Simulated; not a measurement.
# CuO2Li2, a composed functional: a self-consistent calculation at fixed positions

Program: an electronic-structure code (development build), plane waves with its own PAW datasets. The cell is a known structure type with other elements put in, at an estimated volume. It was generated, and needn't be a real material.

## Input

Lengths are in Å, energies in eV and positions fractional. Keys for the starting density, mixing and convergence are left out.

```yaml
crystal:
  lattice:
    - [0.0, 3.000518, 0.0]
    - [3.000518, 0.0, 0.0]
    - [1.500259, 1.500259, -5.348118]
  atoms:
    - { symbol: Cu, position: [0.0, 0.0, 0.0] }
    - { symbol: O, position: [0.1399, 0.1399, 0.7202] }
    - { symbol: O, position: [0.8601, 0.8601, 0.2798] }
    - { symbol: Li, position: [0.3302, 0.3302, 0.3396] }
    - { symbol: Li, position: [0.6698, 0.6698, 0.6604] }
kpoints:
  mp_grid: { grid: [6, 6, 4], shift: [0.0, 0.0, 0.5] }
magnetization:
  spin_polarized: false
scf:
  occupations: { method: fermi_dirac }
  lower_state_search: "off"
hamiltonian:
  pseudopotentials: { kind: paw }
  xc: { exchange: b88, correlation: vwn5 }
basis:
  ecutwfc: 420
```

## Result

- Free energy: -8233.7183 eV per cell, -1646.7437 eV per atom (its zero depends on the PAW datasets)
- Energy extrapolated to zero smearing: -8233.6605 eV per cell
- Valence electrons: 37
- k-points at the start of the run: 42
- Spin: not polarised

Electrons near each atom are the smooth valence density's integral over a sphere (radii in Å: Cu 1.40, O 0.95, Li 1.40). The spheres may overlap, only waves up to 11 Å⁻¹ are summed, and the values aren't ionic charges.

| Atom | Electrons |
|---|---|
| Cu 1 | 21.76 |
| O 2 | 6.02 |
| O 3 | 6.02 |
| Li 4 | 3.20 |
| Li 5 | 3.20 |

Long-wave Fourier components of the smooth valence density, as its integral over the cell times exp(-iG·r), in electrons:

| h k l | d, Å | Re | Im |
|---|---|---|---|
| 0 0 1 | 5.348 | 12.5 | 0.00 |
| 0 1 0 | 2.889 | 18.1 | 0.00 |
| 0 1 1 | 2.889 | 18.1 | 0.00 |
| 1 0 0 | 2.889 | 18.1 | 0.00 |
| 1 0 1 | 2.889 | 18.1 | 0.00 |
| 0 0 2 | 2.674 | 4.43 | 0.00 |
| 0 1 -1 | 2.296 | 9.38 | 0.00 |
| 1 0 -1 | 2.296 | 9.38 | 0.00 |
| 0 1 2 | 2.296 | 9.38 | 0.00 |
| 1 0 2 | 2.296 | 9.38 | 0.00 |
| 1 1 1 | 2.122 | 21.5 | 0.00 |
| 1 -1 0 | 2.122 | 21.5 | 0.00 |
| 1 1 0 | 1.972 | 8.40 | 0.00 |
| 1 1 2 | 1.972 | 8.40 | 0.00 |

This state isn't known to be the ground state.
